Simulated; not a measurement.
# Pt4Nb2, r2SCAN: a self-consistent calculation at fixed positions

Program: an electronic-structure code (development build), plane waves with its own PAW datasets. The cell is a known structure type with other elements put in, at an estimated volume. It was generated, and needn't be a real material.

## Input

Lengths are in Å, energies in eV and positions fractional. Keys for the starting density, mixing and convergence are left out.

```yaml
crystal:
  lattice:
    - [0.0, 3.58025416, 3.58025416]
    - [3.58025416, 0.0, 3.58025416]
    - [3.58025416, 3.58025416, 0.0]
  atoms:
    - { symbol: Pt, position: [0.625, 0.625, 0.625] }
    - { symbol: Pt, position: [0.125, 0.625, 0.625] }
    - { symbol: Pt, position: [0.625, 0.625, 0.125] }
    - { symbol: Pt, position: [0.625, 0.125, 0.625] }
    - { symbol: Nb, position: [0.0, 0.0, 0.0] }
    - { symbol: Nb, position: [0.25, 0.25, 0.25] }
kpoints:
  mp_grid: { grid: [4, 4, 4], shift: [0.0, 0.0, 0.0] }
magnetization:
  spin_polarized: false
scf:
  occupations: { method: fermi_dirac, width: 0.0349 }
  lower_state_search: "off"
hamiltonian:
  pseudopotentials: { kind: paw }
  xc: r2scan
basis:
  ecutwfc: 500
```

## Result

- Free energy: -59275.7853 eV per cell, -9879.2975 eV per atom (its zero depends on the PAW datasets)
- Energy extrapolated to zero smearing: -59275.7678 eV per cell
- Valence electrons: 98
- k-points at the start of the run: 8
- Spin: not polarised

Electrons near each atom are the smooth valence density's integral over a sphere (radii in Å: Pt 1.40, Nb 1.40). The spheres may overlap, only waves up to 11 Å⁻¹ are summed, and the values aren't ionic charges.

| Atom | Electrons |
|---|---|
| Pt 1 | 17.59 |
| Pt 2 | 17.59 |
| Pt 3 | 17.59 |
| Pt 4 | 17.59 |
| Nb 5 | 11.19 |
| Nb 6 | 11.19 |

Long-wave Fourier components of the smooth valence density, as the integral over the cell of the density times exp(-iG·r), in electrons:

| h k l | d, Å | Re | Im |
|---|---|---|---|
| 0 0 1 | 4.134 | -10.3 | 10.3 |
| 0 1 0 | 4.134 | -10.3 | 10.3 |
| 1 0 0 | 4.134 | -10.3 | 10.3 |
| 1 1 1 | 4.134 | -10.3 | -10.3 |
| 1 1 2 | 2.532 | 10.7 | 0.00 |
| 1 2 1 | 2.532 | 10.7 | 0.00 |
| 1 -1 0 | 2.532 | 10.7 | 0.00 |
| 2 1 1 | 2.532 | 10.7 | 0.00 |
| 0 1 -1 | 2.532 | 10.7 | 0.00 |
| 1 0 -1 | 2.532 | 10.7 | 0.00 |
| 0 1 2 | 2.159 | 14.4 | 14.4 |
| 0 2 1 | 2.159 | 14.4 | 14.4 |
| 1 0 2 | 2.159 | 14.4 | 14.4 |
| 1 1 -1 | 2.159 | 14.4 | -14.4 |

This state isn't known to be the ground state.
